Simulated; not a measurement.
# Tl2Se4In2, r2SCAN: a self-consistent calculation at fixed positions

Program: an electronic-structure code (development build), plane waves with its own PAW datasets. The cell is a known structure type with other elements put in, then strained and with its atoms displaced. It was generated, and needn't be a real material.

## Input

Lengths are in Å, energies in eV and positions fractional. Keys for the starting density, mixing and convergence are left out.

```yaml
crystal:
  lattice:
    - [4.024925, -0.013535, -0.034061]
    - [-2.024184, 3.411459, 0.019479]
    - [-0.133292, 0.011063, 15.520826]
  atoms:
    - { symbol: Tl, position: [0.326389, 0.686259, 0.498915] }
    - { symbol: Se, position: [0.993964, 0.00128, 0.331585] }
    - { symbol: Se, position: [0.014467, 0.99808, 0.668854] }
    - { symbol: Se, position: [0.346119, 0.673558, 0.171042] }
    - { symbol: Se, position: [0.3299, 0.657858, 0.834172] }
    - { symbol: Tl, position: [0.00733, 0.00378, 0.001459] }
    - { symbol: In, position: [0.669949, 0.323909, 0.247152] }
    - { symbol: In, position: [0.695651, 0.352125, 0.747953] }
kpoints:
  mp_grid: { grid: [5, 5, 2], shift: [0.5, 0.5, 0.0] }
magnetization:
  spin_polarized: false
scf:
  occupations: { method: fermi_dirac }
  lower_state_search: "off"
hamiltonian:
  pseudopotentials: { kind: paw }
  xc: r2scan
basis:
  ecutwfc: 500
```

## Result

- Free energy: -56056.9237 eV per cell, -7007.1155 eV per atom (its zero depends on the PAW datasets)
- Energy extrapolated to zero smearing: -56056.9220 eV per cell
- Valence electrons: 116
- k-points at the start of the run: 26
- Spin: not polarised

Electrons near each atom are the smooth valence density's integral over a sphere (radii in Å: Tl 1.40, Se 1.40, In 1.40). The spheres may overlap, only waves up to 11 Å⁻¹ are summed, and the values aren't ionic charges.

| Atom | Electrons |
|---|---|
| Tl 1 | 11.12 |
| Se 2 | 15.14 |
| Se 3 | 15.17 |
| Se 4 | 15.20 |
| Se 5 | 15.13 |
| Tl 6 | 11.12 |
| In 7 | 11.61 |
| In 8 | 11.57 |

Long-wave Fourier components of the smooth valence density, as the integral over the cell of the density times exp(-iG·r), in electrons:

| h k l | d, Å | Re | Im |
|---|---|---|---|
| 0 0 1 | 15.519 | 0.10 | -0.43 |
| 0 0 2 | 7.760 | -31.5 | -0.19 |
| 0 0 3 | 5.173 | -0.13 | 0.76 |
| 0 0 4 | 3.880 | 12.1 | 1.81 |
| 1 -1 0 | 3.475 | 6.06 | 12.5 |
| 1 0 0 | 3.454 | 8.67 | -13.0 |
| 0 1 0 | 3.405 | 7.80 | 13.4 |
| 1 -1 -1 | 3.402 | -6.09 | 4.25 |
| 1 0 -1 | 3.382 | -7.38 | -5.13 |
| 1 -1 1 | 3.380 | -2.44 | 4.44 |
| 1 0 1 | 3.362 | -5.14 | -0.85 |
| 0 1 1 | 3.326 | -6.84 | 0.54 |
| 0 1 -1 | 3.325 | -6.36 | 4.59 |
| 1 -1 -2 | 3.190 | 7.53 | 8.62 |

This state isn't known to be the ground state.
